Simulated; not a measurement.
# O6Ge2RuCu, r2SCAN: a self-consistent calculation at fixed positions

Program: an electronic-structure code (development build), plane waves with its own PAW datasets. The cell is a crystal's, with a point defect. It was generated, and needn't be a real material.

## Input

Lengths are in Å, energies in eV and positions fractional. Keys for the starting density, mixing and convergence are left out.

```yaml
crystal:
  lattice:
    - [4.437958, 0.080087, -0.151491]
    - [0.141093, 8.608807, 0.060626]
    - [-0.09289, 0.021101, 2.996593]
  atoms:
    - { symbol: O, position: [0.269446, 0.098255, 0.515904] }
    - { symbol: O, position: [0.704935, 0.902329, 0.538177] }
    - { symbol: O, position: [0.286181, 0.405394, 0.494985] }
    - { symbol: O, position: [0.716205, 0.581697, 0.459076] }
    - { symbol: Ge, position: [0.068431, 0.252009, 0.462218] }
    - { symbol: Ge, position: [0.934042, 0.7449, 0.48711] }
    - { symbol: O, position: [0.832964, 0.252863, 0.002674] }
    - { symbol: O, position: [0.14228, 0.751178, 0.020687] }
    - { symbol: Ru, position: [0.493888, 0.003161, 0.988888] }
    - { symbol: Cu, position: [0.493063, 0.491287, 0.006052] }
kpoints:
  mp_grid: { grid: [4, 2, 6], shift: [0.0, 0.5, 0.5] }
magnetization:
  spin_polarized: false
scf:
  occupations: { method: gaussian, width: 0.0495 }
  lower_state_search: "off"
hamiltonian:
  pseudopotentials: { kind: paw }
  xc: r2scan
total_charge: -2
basis:
  ecutwfc: 500
```

## Result

- Free energy: -24509.5186 eV per cell, -2450.9519 eV per atom (its zero depends on the PAW datasets)
- Energy extrapolated to zero smearing: -24509.5152 eV per cell
- Valence electrons: 101
- k-points at the start of the run: 24
- Spin: not polarised

Electrons near each atom are the smooth valence density's integral over a sphere (radii in Å: O 0.95, Ge 1.40, Ru 1.40, Cu 1.40). The spheres may overlap, only waves up to 11 Å⁻¹ are summed, and the values aren't ionic charges.

| Atom | Electrons |
|---|---|
| O 1 | 6.16 |
| O 2 | 6.03 |
| O 3 | 5.96 |
| O 4 | 5.89 |
| Ge 5 | 16.07 |
| Ge 6 | 15.46 |
| O 7 | 5.88 |
| O 8 | 5.90 |
| Ru 9 | 16.07 |
| Cu 10 | 19.45 |

Long-wave Fourier components of the smooth valence density, as its integral over the cell times exp(-iG·r), in electrons:

| h k l | d, Å | Re | Im |
|---|---|---|---|
| 0 1 0 | 8.604 | -4.37 | -1.72 |
| 1 0 0 | 4.429 | -7.07 | -1.02 |
| 0 2 0 | 4.302 | 4.28 | 1.50 |
| 1 1 0 | 3.995 | -7.57 | 1.18 |
| 1 -1 0 | 3.883 | 15.5 | -1.76 |
| 1 2 0 | 3.142 | -49.2 | -2.89 |
| 1 -2 0 | 3.033 | -48.2 | 1.59 |
| 0 0 1 | 2.991 | -3.08 | -3.33 |
| 0 3 0 | 2.868 | -5.00 | -2.74 |
| 0 1 1 | 2.840 | -5.11 | 2.75 |
| 0 1 -1 | 2.812 | -3.48 | -4.24 |
| 1 0 -1 | 2.558 | -29.2 | 2.83 |
| 0 2 1 | 2.474 | 23.2 | 4.58 |
| 1 1 -1 | 2.456 | 28.9 | 2.86 |

This state isn't known to be the ground state.
